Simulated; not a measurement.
# CdIn2Te4, PBEsol: a self-consistent calculation at fixed positions

Program: an electronic-structure code (development build), plane waves with its own PAW datasets. The cell matches entry 1537379 of the Crystallography Open Database, at 0.976 times its volume per atom.

## Input

Lengths are in Å, energies in eV and positions fractional. Keys for the starting density, mixing and convergence are left out.

```yaml
crystal:
  lattice:
    - [0.0, 6.15494, 0.0]
    - [6.15494, 0.0, 0.0]
    - [3.07747, 3.07747, -6.150476]
  atoms:
    - { symbol: Cd, position: [0.0, 0.0, 0.0] }
    - { symbol: In, position: [0.5, 0.5, 0.0] }
    - { symbol: In, position: [0.75, 0.25, 0.5] }
    - { symbol: Te, position: [0.37, 0.39, 0.74] }
    - { symbol: Te, position: [0.61, 0.11, 0.26] }
    - { symbol: Te, position: [0.89, 0.87, 0.74] }
    - { symbol: Te, position: [0.13, 0.63, 0.26] }
kpoints:
  mp_grid: { grid: [3, 3, 3], shift: [0.0, 0.0, 0.5] }
magnetization:
  spin_polarized: false
scf:
  occupations: { method: fermi_dirac }
  lower_state_search: "off"
hamiltonian:
  pseudopotentials: { kind: paw }
  xc: pbesol
basis:
  ecutwfc: 420
```

## Result

- Free energy: -46842.6558 eV per cell, -6691.8080 eV per atom (its zero depends on the PAW datasets)
- Energy extrapolated to zero smearing: -46842.6557 eV per cell
- Valence electrons: 110
- k-points at the start of the run: 6
- Spin: not polarised

Electrons near each atom are the smooth valence density's integral over a sphere (radii in Å: Cd 1.40, In 1.40, Te 1.40). The spheres may overlap, only waves up to 11 Å⁻¹ are summed, and the values aren't ionic charges.

| Atom | Electrons |
|---|---|
| Cd 1 | 18.90 |
| In 2 | 11.60 |
| In 3 | 11.61 |
| Te 4 | 14.22 |
| Te 5 | 14.22 |
| Te 6 | 14.22 |
| Te 7 | 14.22 |

Long-wave Fourier components of the smooth valence density, as its integral over the cell times exp(-iG·r), in electrons:

| h k l | d, Å | Re | Im |
|---|---|---|---|
| 0 0 1 | 6.151 | 14.4 | 0.00 |
| 0 1 0 | 5.504 | 6.76 | -8.19 |
| 0 1 1 | 5.504 | 6.76 | 8.19 |
| 1 0 0 | 5.504 | 6.76 | 8.19 |
| 1 0 1 | 5.504 | 6.76 | -8.19 |
| 1 1 1 | 4.352 | 15.9 | 0.00 |
| 1 -1 0 | 4.352 | 15.9 | 0.00 |
| 1 1 0 | 3.553 | 32.1 | 42.7 |
| 1 1 2 | 3.553 | 32.1 | -42.7 |
| 1 -1 1 | 3.553 | 32.1 | 42.7 |
| 1 -1 -1 | 3.553 | 32.1 | -42.7 |
| 0 1 -1 | 3.412 | 6.23 | 9.86 |
| 1 0 -1 | 3.412 | 6.23 | -9.86 |
| 0 1 2 | 3.412 | 6.23 | -9.86 |

This state isn't known to be the ground state.
